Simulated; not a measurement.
# Ge2Lu2Be2, PBE: a self-consistent calculation at fixed positions

Program: an electronic-structure code (development build), plane waves with its own PAW datasets. The cell is a known structure type with other elements put in, at an estimated volume. It was generated, and needn't be a real material.

## Input

Lengths are in Å, energies in eV and positions fractional. Keys for the starting density, mixing and convergence are left out.

```yaml
crystal:
  lattice:
    - [3.903063, 0.0, 0.0]
    - [0.0, 3.903063, 0.0]
    - [0.0, 0.0, 6.396686]
  atoms:
    - { symbol: Ge, position: [0.0, 0.5, 0.81] }
    - { symbol: Ge, position: [0.5, 0.0, 0.19] }
    - { symbol: Lu, position: [0.0, 0.5, 0.31] }
    - { symbol: Lu, position: [0.5, 0.0, 0.69] }
    - { symbol: Be, position: [0.0, 0.0, 0.0] }
    - { symbol: Be, position: [0.5, 0.5, 0.0] }
kpoints:
  mp_grid: { grid: [5, 5, 3], shift: [0.5, 0.5, 0.0] }
magnetization:
  spin_polarized: false
scf:
  occupations: { method: fermi_dirac }
  lower_state_search: "off"
hamiltonian:
  pseudopotentials: { kind: paw }
  xc: pbe
basis:
  ecutwfc: 420
```

## Result

- Free energy: -38242.5195 eV per cell, -6373.7533 eV per atom (its zero depends on the PAW datasets)
- Energy extrapolated to zero smearing: -38242.4600 eV per cell
- Valence electrons: 82
- k-points at the start of the run: 12
- Spin: not polarised

Electrons near each atom are the smooth valence density's integral over a sphere (radii in Å: Ge 1.40, Lu 1.40, Be 1.31). The spheres may overlap, only waves up to 11 Å⁻¹ are summed, and the values aren't ionic charges.

| Atom | Electrons |
|---|---|
| Ge 1 | 13.35 |
| Ge 2 | 13.35 |
| Lu 3 | 22.95 |
| Lu 4 | 22.95 |
| Be 5 | 2.27 |
| Be 6 | 2.27 |

Long-wave Fourier components of the smooth valence density, as its integral over the cell times exp(-iG·r), in electrons:

| h k l | d, Å | Re | Im |
|---|---|---|---|
| 0 0 1 | 6.397 | -4.23 | 0.00 |
| 0 1 1 | 3.332 | 0.00 | 14.7 |
| 0 1 -1 | 3.332 | 0.00 | -14.7 |
| 1 0 1 | 3.332 | 0.00 | -14.7 |
| 1 0 -1 | 3.332 | 0.00 | 14.7 |
| 0 0 2 | 3.198 | -39.4 | 0.00 |
| 1 1 0 | 2.760 | -50.0 | 0.00 |
| 1 -1 0 | 2.760 | -50.0 | 0.00 |
| 1 1 1 | 2.534 | 5.58 | 0.00 |
| 1 1 -1 | 2.534 | 5.58 | 0.00 |
| 1 -1 1 | 2.534 | 5.58 | 0.00 |
| 1 -1 -1 | 2.534 | 5.58 | 0.00 |
| 0 1 2 | 2.474 | 0.00 | -32.4 |
| 0 1 -2 | 2.474 | 0.00 | 32.4 |

This state isn't known to be the ground state.
